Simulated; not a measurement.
# PbTe4Ag2Rb2, r2SCAN: a self-consistent calculation at fixed positions

Program: an electronic-structure code (development build), plane waves with its own PAW datasets. The cell is a known structure type with other elements put in, then strained and with its atoms displaced. It was generated, and needn't be a real material.

## Input

Lengths are in Å, energies in eV and positions fractional. Keys for the starting density, mixing and convergence are left out.

```yaml
crystal:
  lattice:
    - [6.211353, 0.089365, 0.018739]
    - [3.001564, -7.850126, -0.000423]
    - [-0.018768, -0.008419, -6.395045]
  atoms:
    - { symbol: Pb, position: [0.995915, 0.996273, 0.991437] }
    - { symbol: Te, position: [0.14108, 0.215706, 0.242996] }
    - { symbol: Te, position: [0.861929, 0.77963, 0.242741] }
    - { symbol: Te, position: [0.34577, 0.782805, 0.756623] }
    - { symbol: Te, position: [0.649837, 0.220317, 0.758627] }
    - { symbol: Ag, position: [0.001417, 0.002744, 0.498826] }
    - { symbol: Ag, position: [0.48612, 0.006356, 0.007712] }
    - { symbol: Rb, position: [0.499419, 0.50262, 0.262344] }
    - { symbol: Rb, position: [0.98916, 0.499307, 0.754148] }
kpoints:
  mp_grid: { grid: [3, 3, 3], shift: [0.0, 0.5, 0.5] }
magnetization:
  spin_polarized: false
scf:
  occupations: { method: fermi_dirac, width: 0.01 }
  lower_state_search: "off"
hamiltonian:
  pseudopotentials: { kind: paw }
  xc: r2scan
basis:
  ecutwfc: 500
```

## Result

- Free energy: -61667.9553 eV per cell, -6851.9950 eV per atom (its zero depends on the PAW datasets)
- Energy extrapolated to zero smearing: -61667.9553 eV per cell
- Valence electrons: 134
- k-points at the start of the run: 14
- Spin: not polarised

Electrons near each atom are the smooth valence density's integral over a sphere (radii in Å: Pb 1.40, Te 1.40, Ag 1.40, Rb 1.40). The spheres may overlap, only waves up to 11 Å⁻¹ are summed, and the values aren't ionic charges.

| Atom | Electrons |
|---|---|
| Pb 1 | 12.13 |
| Te 2 | 14.19 |
| Te 3 | 14.18 |
| Te 4 | 14.19 |
| Te 5 | 14.18 |
| Ag 6 | 18.08 |
| Ag 7 | 18.10 |
| Rb 8 | 7.45 |
| Rb 9 | 7.45 |

Long-wave Fourier components of the smooth valence density, as its integral over the cell times exp(-iG·r), in electrons:

| h k l | d, Å | Re | Im |
|---|---|---|---|
| 0 1 0 | 7.893 | 44.2 | -0.60 |
| 0 0 1 | 6.395 | 14.0 | -0.32 |
| 1 0 0 | 5.833 | 13.2 | -1.27 |
| 1 1 0 | 5.725 | 13.0 | -1.28 |
| 0 1 1 | 4.975 | 11.4 | -0.72 |
| 0 1 -1 | 4.963 | 11.0 | 0.20 |
| 1 0 -1 | 4.324 | -19.7 | 15.8 |
| 1 0 1 | 4.296 | -20.6 | -17.4 |
| 1 1 -1 | 4.275 | -21.4 | -21.0 |
| 1 1 1 | 4.256 | -21.1 | 21.4 |
| 1 -1 0 | 4.070 | 8.66 | -3.01 |
| 1 2 0 | 3.961 | 8.10 | -0.02 |
| 0 2 0 | 3.946 | 7.35 | -1.60 |
| 1 -1 -1 | 3.443 | -19.9 | 44.4 |

This state isn't known to be the ground state.
